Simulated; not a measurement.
# Tl2Rb2, HSE06: a self-consistent calculation at fixed positions

Program: an electronic-structure code (development build), plane waves with its own PAW datasets. The cell is a known structure type with other elements put in, then strained and with its atoms displaced. It was generated, and needn't be a real material.

## Input

Lengths are in Å, energies in eV and positions fractional. Keys for the starting density, mixing and convergence are left out.

```yaml
crystal:
  lattice:
    - [4.467341, -0.015772, -0.014271]
    - [2.255907, -6.460519, 0.056025]
    - [0.016354, 0.05134, -5.080063]
  atoms:
    - { symbol: Tl, position: [0.382028, 0.213229, 0.728228] }
    - { symbol: Tl, position: [0.611362, 0.750148, 0.229296] }
    - { symbol: Rb, position: [0.154461, 0.715516, 0.73952] }
    - { symbol: Rb, position: [0.871761, 0.25436, 0.25243] }
kpoints:
  mp_grid: { grid: [3, 2, 2], shift: [0, 0, 0] }
magnetization:
  spin_polarized: false
scf:
  occupations: { method: fermi_dirac, width: 0.0916 }
hamiltonian:
  pseudopotentials: { kind: paw }
  xc: hse06
basis:
  ecutwfc: 420
```

## Result

The hybrid ran on the mesh above. Its free energy and density were then corrected to a 4×3×4 mesh, by adding the change that a PBE run showed between the two meshes.

- Free energy: -29433.3619 eV per cell, -7358.3405 eV per atom (its zero depends on the PAW datasets)
- Valence electrons: 44
- k-points at the start of the run: 8
- Spin: not polarised

Electrons near each atom are the smooth valence density's integral over a sphere (radii in Å: Tl 1.40, Rb 1.40). The spheres may overlap, only waves up to 11 Å⁻¹ are summed, and the values aren't ionic charges.

| Atom | Electrons |
|---|---|
| Tl 1 | 11.27 |
| Tl 2 | 11.27 |
| Rb 3 | 7.52 |
| Rb 4 | 7.52 |

Long-wave Fourier components of the smooth valence density, as its integral over the cell times exp(-iG·r), in electrons:

| h k l | d, Å | Re | Im |
|---|---|---|---|
| 0 1 0 | 6.452 | 0.78 | 0.12 |
| 0 0 1 | 5.079 | -0.59 | -0.02 |
| 1 1 0 | 4.231 | -5.55 | -1.76 |
| 1 0 0 | 4.212 | -6.57 | -0.89 |
| 0 1 -1 | 4.030 | -6.65 | 1.10 |
| 0 1 1 | 3.953 | 6.16 | 3.00 |
| 1 0 1 | 3.263 | 16.7 | 1.16 |
| 1 1 -1 | 3.251 | 16.4 | -0.06 |
| 1 1 1 | 3.250 | -16.4 | -2.93 |
| 0 2 0 | 3.226 | -22.6 | -4.93 |
| 1 0 -1 | 3.222 | -16.9 | 1.88 |
| 1 2 0 | 3.109 | 1.08 | 1.32 |
| 1 -1 0 | 3.087 | 0.80 | 0.54 |
| 0 2 -1 | 2.748 | -4.09 | -0.50 |

This state isn't known to be the ground state.
